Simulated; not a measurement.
# CaAs, LDA with spin-orbit coupling: a self-consistent calculation at fixed positions

Program: an electronic-structure code (development build), plane waves with its own PAW datasets. The cell is a known structure type with other elements put in, at an estimated volume. It was generated, and needn't be a real material.

## Input

Lengths are in Å, energies in eV and positions fractional. Keys for the starting density, mixing and convergence are left out.

```yaml
crystal:
  lattice:
    - [1.869317, 3.237751, 0.0]
    - [-1.869317, 3.237751, 0.0]
    - [0.0, 0.0, 3.64259]
  atoms:
    - { symbol: Ca, position: [0.0, 0.0, 0.0] }
    - { symbol: As, position: [0.6667, 0.6666, 0.5] }
kpoints:
  mp_grid: { grid: [6, 6, 5], shift: [0.0, 0.0, 0.5] }
magnetization:
  noncollinear: true
  spin_orbit: true
scf:
  occupations: { method: fermi_dirac }
hamiltonian:
  pseudopotentials: { kind: paw_fr }
  xc: lda
basis:
  ecutwfc: 420
```

## Result

- Free energy: -6547.8016 eV per cell, -3273.9008 eV per atom (its zero depends on the PAW datasets)
- Energy extrapolated to zero smearing: -6547.7624 eV per cell
- Valence electrons: 25
- k-points at the start of the run: 39
- Spin: spinor wavefunctions, with every site's spin moment under 0.01 μB

Electrons near each atom are the smooth valence density's integral over a sphere (radii in Å: Ca 1.40, As 1.40). The spheres may overlap, only waves up to 11 Å⁻¹ are summed, and the values aren't ionic charges.

| Atom | Electrons |
|---|---|
| Ca 1 | 8.68 |
| As 2 | 14.14 |

Long-wave Fourier components of the smooth valence density, as the integral over the cell of the density times exp(-iG·r), in electrons:

| h k l | d, Å | Re | Im |
|---|---|---|---|
| 0 0 1 | 3.643 | -4.87 | 0.00 |
| 0 1 0 | 3.238 | 0.71 | 9.23 |
| 1 1 0 | 3.238 | 0.71 | -9.24 |
| 1 0 0 | 3.238 | 0.71 | 9.24 |
| 0 1 1 | 2.420 | 8.86 | -7.32 |
| 0 1 -1 | 2.420 | 8.86 | -7.32 |
| 1 0 1 | 2.420 | 8.85 | -7.32 |
| 1 0 -1 | 2.420 | 8.85 | -7.32 |
| 1 1 1 | 2.420 | 8.85 | 7.32 |
| 1 1 -1 | 2.420 | 8.85 | 7.32 |
| 1 2 0 | 1.869 | 9.89 | 0.00 |
| 1 -1 0 | 1.869 | 9.89 | 0.00 |
| 2 1 0 | 1.869 | 9.89 | 0.00 |
| 0 0 2 | 1.821 | 9.39 | 0.00 |

This state isn't known to be the ground state.
